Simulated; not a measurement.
# Co4Li10, PBEsol: a self-consistent calculation at fixed positions

Program: an electronic-structure code (development build), plane waves with its own PAW datasets. The cell is a known structure type with other elements put in, at an estimated volume. It was generated, and needn't be a real material.

## Input

Lengths are in Å, energies in eV and positions fractional. Keys for the starting density, mixing and convergence are left out.

```yaml
crystal:
  lattice:
    - [2.10489903, 1.21526456, 5.87062518]
    - [-2.10489903, 3.64579172, 0.0]
    - [2.10489903, 6.07631887, -5.87062518]
  atoms:
    - { symbol: Co, position: [0.1454, 0.0727, 0.9273], spin: 3.0 }
    - { symbol: Co, position: [0.6454, 0.0727, 0.4273], spin: 3.0 }
    - { symbol: Co, position: [0.3546, 0.9273, 0.5727], spin: -3.0 }
    - { symbol: Co, position: [0.8546, 0.9273, 0.0727], spin: -3.0 }
    - { symbol: Li, position: [0.0, 0.5, 0.5], spin: 0.0 }
    - { symbol: Li, position: [0.5, 0.5, 0.0], spin: 0.0 }
    - { symbol: Li, position: [0.42, 0.21, 0.79], spin: 0.0 }
    - { symbol: Li, position: [0.92, 0.21, 0.29], spin: 0.0 }
    - { symbol: Li, position: [0.08, 0.79, 0.71], spin: 0.0 }
    - { symbol: Li, position: [0.58, 0.79, 0.21], spin: 0.0 }
    - { symbol: Li, position: [0.204, 0.352, 0.148], spin: 0.0 }
    - { symbol: Li, position: [0.704, 0.352, 0.648], spin: 0.0 }
    - { symbol: Li, position: [0.296, 0.648, 0.352], spin: 0.0 }
    - { symbol: Li, position: [0.796, 0.648, 0.852], spin: 0.0 }
kpoints:
  mp_grid: { grid: [3, 5, 3], shift: [0.0, 0.5, 0.5] }
magnetization:
  spin_polarized: true
scf:
  occupations: { method: fermi_dirac, width: 0.0377 }
hamiltonian:
  pseudopotentials: { kind: paw }
  xc: pbesol
basis:
  ecutwfc: 420
```

## Result

- Free energy: -22396.4246 eV per cell, -1599.7446 eV per atom (its zero depends on the PAW datasets)
- Energy extrapolated to zero smearing: -22396.3826 eV per cell
- Valence electrons: 98
- k-points at the start of the run: 23
- Spin: collinear
- Total spin moment of the cell: about -4.5 μB

Electrons near each atom are the smooth valence density's integral over a sphere (radii in Å: Co 1.39, Li 1.40). The spheres may overlap, only waves up to 11 Å⁻¹ are summed, and the values aren't ionic charges. The spin moments are the program's own, from other spheres that don't overlap.

| Atom | Electrons | Spin moment, μB |
|---|---|---|
| Co 1 | 16.38 | -1.44 |
| Co 2 | 16.38 | -1.44 |
| Co 3 | 16.38 | -1.44 |
| Co 4 | 16.38 | -1.44 |
| Li 5 | 2.82 | 0.06 |
| Li 6 | 2.82 | 0.06 |
| Li 7 | 3.09 | 0.04 |
| Li 8 | 3.09 | 0.04 |
| Li 9 | 3.09 | 0.04 |
| Li 10 | 3.09 | 0.04 |
| Li 11 | 2.94 | 0.06 |
| Li 12 | 2.94 | 0.06 |
| Li 13 | 2.94 | 0.06 |
| Li 14 | 2.94 | 0.06 |

Long-wave Fourier components of the smooth valence density, as its integral over the cell times exp(-iG·r), in electrons:

| h k l | d, Å | Re | Im |
|---|---|---|---|
| 1 0 -1 | 5.871 | 9.90 | 0.00 |
| 1 0 1 | 3.570 | 41.9 | 0.00 |
| 0 1 0 | 3.570 | 41.9 | 0.00 |
| 0 1 2 | 3.570 | 41.9 | 0.00 |
| 0 0 2 | 3.369 | 27.2 | 0.00 |
| 1 -1 -1 | 3.369 | 27.2 | 0.00 |
| 1 1 1 | 3.369 | 27.2 | 0.00 |
| 2 0 -2 | 2.935 | -36.9 | 0.00 |
| 2 0 0 | 2.808 | -10.9 | 0.00 |
| 1 1 -1 | 2.808 | -10.9 | 0.00 |
| 1 -1 -3 | 2.808 | -10.9 | 0.00 |
| 2 1 0 | 2.533 | -26.2 | 0.00 |
| 2 -1 -2 | 2.533 | -26.2 | 0.00 |
| 1 0 -3 | 2.533 | -26.2 | 0.00 |

This state isn't known to be the ground state.
